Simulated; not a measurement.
# Se4Ga2Cd, a composed functional: a self-consistent calculation at fixed positions

Program: an electronic-structure code (development build), plane waves with its own PAW datasets. The cell is strained, with displaced atoms. It was generated, and needn't be a real material.

## Input

Lengths are in Å, energies in eV and positions fractional. Keys for the starting density, mixing and convergence are left out.

```yaml
crystal:
  lattice:
    - [0.029696, 5.616385, -0.001567]
    - [5.598848, 0.029696, -0.128667]
    - [2.93447, 2.824504, -5.341426]
  atoms:
    - { symbol: Se, position: [0.387781, 0.361486, 0.732879] }
    - { symbol: Se, position: [0.625756, 0.145306, 0.233311] }
    - { symbol: Se, position: [0.866709, 0.865871, 0.734142] }
    - { symbol: Se, position: [0.140953, 0.653457, 0.236632] }
    - { symbol: Ga, position: [0.760954, 0.272774, 0.471861] }
    - { symbol: Ga, position: [0.520945, 0.511801, 0.992937] }
    - { symbol: Cd, position: [0.997886, 0.989176, 0.006292] }
kpoints:
  mp_grid: { grid: [2, 2, 2], shift: [0, 0, 0] }
magnetization:
  spin_polarized: false
scf:
  occupations: { method: gaussian, width: 0.0775 }
hamiltonian:
  pseudopotentials: { kind: paw }
  xc: { exchange: pbe, correlation: pbe, exx: { coeff: 0.396 } }
basis:
  ecutwfc: 420
```

## Result

The hybrid ran on the mesh above. Its free energy and density were then corrected to a 4×4×4 mesh, by adding the change that a PBE run showed between the two meshes.

- Free energy: -37715.5881 eV per cell, -5387.9412 eV per atom (its zero depends on the PAW datasets)
- Valence electrons: 110
- k-points at the start of the run: 8
- Spin: not polarised

Electrons near each atom are the smooth valence density's integral over a sphere (radii in Å: Se 1.40, Ga 1.40, Cd 1.40). The spheres may overlap, only waves up to 11 Å⁻¹ are summed, and the values aren't ionic charges.

| Atom | Electrons |
|---|---|
| Se 1 | 15.25 |
| Se 2 | 15.32 |
| Se 3 | 15.30 |
| Se 4 | 15.36 |
| Ga 5 | 12.21 |
| Ga 6 | 12.38 |
| Cd 7 | 19.22 |

Long-wave Fourier components of the smooth valence density, as its integral over the cell times exp(-iG·r), in electrons:

| h k l | d, Å | Re | Im |
|---|---|---|---|
| 0 0 1 | 5.272 | 17.1 | -2.08 |
| 0 1 1 | 5.038 | 6.55 | 11.5 |
| 1 0 1 | 4.957 | 4.89 | -10.6 |
| 1 0 0 | 4.957 | 4.52 | 13.0 |
| 0 1 0 | 4.851 | 5.14 | -8.62 |
| 1 1 1 | 3.985 | 15.5 | -7.51 |
| 1 -1 0 | 3.943 | 15.4 | -6.90 |
| 1 1 2 | 3.230 | 38.3 | -44.7 |
| 1 -1 -1 | 3.207 | 28.5 | -47.2 |
| 1 1 0 | 3.130 | 35.1 | 41.6 |
| 1 -1 1 | 3.110 | 27.1 | 45.0 |
| 0 1 2 | 3.039 | 5.27 | -9.51 |
| 1 0 2 | 2.980 | 3.85 | 8.47 |
| 1 0 -1 | 2.979 | 4.10 | -5.95 |

This state isn't known to be the ground state.
